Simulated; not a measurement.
# Dy2Ru2AsO2, a composed functional: a self-consistent calculation at fixed positions

Program: an electronic-structure code (development build), plane waves with its own PAW datasets. The cell is a crystal's, with a point defect. It was generated, and needn't be a real material.

## Input

Lengths are in Å, energies in eV and positions fractional. Keys for the starting density, mixing and convergence are left out.

```yaml
crystal:
  lattice:
    - [3.983439, 0.05473, 0.087136]
    - [0.054561, 3.851024, 0.055131]
    - [0.173496, 0.110111, 7.862061]
  atoms:
    - { symbol: Dy, position: [0.257298, 0.253098, 0.132727] }
    - { symbol: Dy, position: [0.738316, 0.760111, 0.862077] }
    - { symbol: Ru, position: [0.751138, 0.251121, 0.499199] }
    - { symbol: Ru, position: [0.257783, 0.759517, 0.499449] }
    - { symbol: As, position: [0.241023, 0.249412, 0.668538] }
    - { symbol: O, position: [0.746271, 0.256795, 0.989332] }
    - { symbol: O, position: [0.258815, 0.750448, 0.008778] }
kpoints:
  mp_grid: { grid: [5, 5, 3], shift: [0.0, 0.5, 0.0] }
magnetization:
  spin_polarized: false
scf:
  occupations: { method: fermi_dirac, width: 0.0112 }
  lower_state_search: "off"
hamiltonian:
  pseudopotentials: { kind: paw }
  xc: { exchange: rpw86, correlation: vwn5 }
basis:
  ecutwfc: 420
```

## Result

- Free energy: -39524.1890 eV per cell, -5646.3127 eV per atom (its zero depends on the PAW datasets)
- Energy extrapolated to zero smearing: -39524.1767 eV per cell
- Valence electrons: 99
- k-points at the start of the run: 38
- Spin: not polarised

Electrons near each atom are the smooth valence density's integral over a sphere (radii in Å: Dy 1.40, Ru 1.40, As 1.40, O 0.95). The spheres may overlap, only waves up to 11 Å⁻¹ are summed, and the values aren't ionic charges.

| Atom | Electrons |
|---|---|
| Dy 1 | 18.07 |
| Dy 2 | 18.12 |
| Ru 3 | 15.21 |
| Ru 4 | 15.29 |
| As 5 | 14.76 |
| O 6 | 5.82 |
| O 7 | 5.82 |

Long-wave Fourier components of the smooth valence density, as its integral over the cell times exp(-iG·r), in electrons:

| h k l | d, Å | Re | Im |
|---|---|---|---|
| 0 0 1 | 7.854 | -0.62 | 12.6 |
| 1 0 0 | 3.979 | -2.00 | -11.7 |
| 0 0 2 | 3.927 | 24.0 | -9.79 |
| 0 1 0 | 3.849 | 1.12 | -11.6 |
| 1 0 1 | 3.614 | -13.5 | 5.35 |
| 0 1 1 | 3.494 | -11.1 | 5.93 |
| 1 0 -1 | 3.489 | 10.6 | 4.75 |
| 0 1 -1 | 3.419 | 10.2 | 4.08 |
| 1 0 2 | 2.858 | -34.6 | 3.52 |
| 1 1 0 | 2.805 | -6.78 | -1.35 |
| 0 1 2 | 2.787 | -30.7 | 5.14 |
| 1 0 -2 | 2.736 | 31.8 | 4.93 |
| 1 -1 0 | 2.730 | 6.64 | 1.63 |
| 0 1 -2 | 2.712 | 30.4 | 3.23 |

A later search on this cell and these settings reached a state 3.5 meV per atom lower, so the state above isn't the ground state.
